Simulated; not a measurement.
# Na4O7Ga4, PBE: a self-consistent calculation at fixed positions

Program: an electronic-structure code (development build), plane waves with its own PAW datasets. The cell is a crystal's, with a point defect. It was generated, and needn't be a real material.

## Input

Lengths are in Å, energies in eV and positions fractional. Keys for the starting density, mixing and convergence are left out.

```yaml
crystal:
  lattice:
    - [5.508064, -0.017684, -0.116449]
    - [-0.023178, 6.911872, 0.025441]
    - [-0.112213, 0.018705, 5.335265]
  atoms:
    - { symbol: Na, position: [0.584025, 0.890364, 0.996969] }
    - { symbol: Na, position: [0.477296, 0.112993, 0.540937] }
    - { symbol: Na, position: [0.925047, 0.382684, 0.497672] }
    - { symbol: Na, position: [0.036307, 0.617204, 0.998025] }
    - { symbol: O, position: [0.40016, 0.185625, 0.036772] }
    - { symbol: O, position: [0.613291, 0.809334, 0.565625] }
    - { symbol: O, position: [0.115377, 0.638774, 0.573095] }
    - { symbol: O, position: [0.864996, 0.333099, 0.078815] }
    - { symbol: O, position: [0.996629, 0.931106, 0.169804] }
    - { symbol: O, position: [0.022418, 0.108313, 0.662701] }
    - { symbol: O, position: [0.527863, 0.397366, 0.630216] }
    - { symbol: Ga, position: [0.022914, 0.134194, 0.962964] }
    - { symbol: Ga, position: [0.922767, 0.905539, 0.519227] }
    - { symbol: Ga, position: [0.48397, 0.62995, 0.514608] }
    - { symbol: Ga, position: [0.51974, 0.393756, 0.013632] }
kpoints:
  mp_grid: { grid: [3, 3, 4], shift: [0.0, 0.0, 0.0] }
magnetization:
  spin_polarized: false
scf:
  occupations: { method: fermi_dirac }
  lower_state_search: "off"
hamiltonian:
  pseudopotentials: { kind: paw }
  xc: pbe
basis:
  ecutwfc: 420
```

## Result

- Free energy: -25050.1085 eV per cell, -1670.0072 eV per atom (its zero depends on the PAW datasets)
- Energy extrapolated to zero smearing: -25050.1082 eV per cell
- Valence electrons: 130
- k-points at the start of the run: 19
- Spin: not polarised

Electrons near each atom are the smooth valence density's integral over a sphere (radii in Å: Na 1.40, O 0.95, Ga 1.40). The spheres may overlap, only waves up to 11 Å⁻¹ are summed, and the values aren't ionic charges.

| Atom | Electrons |
|---|---|
| Na 1 | 8.37 |
| Na 2 | 8.52 |
| Na 3 | 8.67 |
| Na 4 | 8.44 |
| O 5 | 5.86 |
| O 6 | 6.12 |
| O 7 | 5.60 |
| O 8 | 5.78 |
| O 9 | 5.74 |
| O 10 | 6.00 |
| O 11 | 5.78 |
| Ga 12 | 14.14 |
| Ga 13 | 13.33 |
| Ga 14 | 14.57 |
| Ga 15 | 13.44 |

Long-wave Fourier components of the smooth valence density, as its integral over the cell times exp(-iG·r), in electrons:

| h k l | d, Å | Re | Im |
|---|---|---|---|
| 0 1 0 | 6.912 | 3.22 | -6.34 |
| 1 0 0 | 5.504 | 3.50 | 9.64 |
| 0 0 1 | 5.332 | -3.59 | 10.7 |
| 1 -1 0 | 4.319 | 16.4 | 2.86 |
| 1 1 0 | 4.293 | 12.8 | 2.43 |
| 0 1 1 | 4.236 | 2.40 | -19.3 |
| 0 1 -1 | 4.207 | 0.53 | -20.2 |
| 1 0 -1 | 3.913 | 2.78 | -0.83 |
| 1 0 1 | 3.752 | 5.90 | -6.74 |
| 0 2 0 | 3.456 | 3.24 | 1.84 |
| 1 -1 -1 | 3.419 | 3.37 | -12.1 |
| 1 1 -1 | 3.391 | -3.54 | -0.64 |
| 1 1 1 | 3.298 | -1.32 | 0.74 |
| 1 -1 1 | 3.296 | -5.75 | -3.83 |

This state isn't known to be the ground state.
